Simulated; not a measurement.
# AsTh, r2SCAN: a self-consistent calculation at fixed positions

Program: an electronic-structure code (development build), plane waves with its own PAW datasets. The cell is a known structure type with other elements put in, at an estimated volume. It was generated, and needn't be a real material.

## Input

Lengths are in Å, energies in eV and positions fractional. Keys for the starting density, mixing and convergence are left out.

```yaml
crystal:
  lattice:
    - [0.0, 2.945375, 2.945375]
    - [2.945375, 0.0, 2.945375]
    - [2.945375, 2.945375, 0.0]
  atoms:
    - { symbol: As, position: [0.5, 0.5, 0.5] }
    - { symbol: Th, position: [0.0, 0.0, 0.0] }
kpoints:
  mp_grid: { grid: [5, 5, 5], shift: [0.0, 0.0, 0.0] }
magnetization:
  spin_polarized: false
scf:
  occupations: { method: fermi_dirac, width: 0.1484 }
  lower_state_search: "off"
hamiltonian:
  pseudopotentials: { kind: paw }
  xc: r2scan
basis:
  ecutwfc: 500
```

## Result

- Free energy: -18112.3366 eV per cell, -9056.1683 eV per atom (its zero depends on the PAW datasets)
- Energy extrapolated to zero smearing: -18112.3001 eV per cell
- Valence electrons: 27
- k-points at the start of the run: 10
- Spin: not polarised

Electrons near each atom are the smooth valence density's integral over a sphere (radii in Å: As 1.40, Th 1.40). The spheres may overlap, only waves up to 11 Å⁻¹ are summed, and the values aren't ionic charges.

| Atom | Electrons |
|---|---|
| As 1 | 14.47 |
| Th 2 | 8.57 |

Long-wave Fourier components of the smooth valence density, as its integral over the cell times exp(-iG·r), in electrons:

| h k l | d, Å | Re | Im |
|---|---|---|---|
| 1 1 1 | 3.401 | -6.20 | 0.00 |
| 0 0 1 | 3.401 | -6.20 | 0.00 |
| 0 1 0 | 3.401 | -6.20 | 0.00 |
| 1 0 0 | 3.401 | -6.20 | 0.00 |
| 0 1 1 | 2.945 | 13.6 | 0.00 |
| 1 0 1 | 2.945 | 13.6 | 0.00 |
| 1 1 0 | 2.945 | 13.6 | 0.00 |
| 1 2 1 | 2.083 | 8.69 | 0.00 |
| 2 1 1 | 2.083 | 8.69 | 0.00 |
| 1 1 2 | 2.083 | 8.69 | 0.00 |
| 1 -1 0 | 2.083 | 8.69 | 0.00 |
| 0 1 -1 | 2.083 | 8.69 | 0.00 |
| 1 0 -1 | 2.083 | 8.69 | 0.00 |
| 1 2 2 | 1.776 | -5.75 | 0.00 |

This state isn't known to be the ground state.
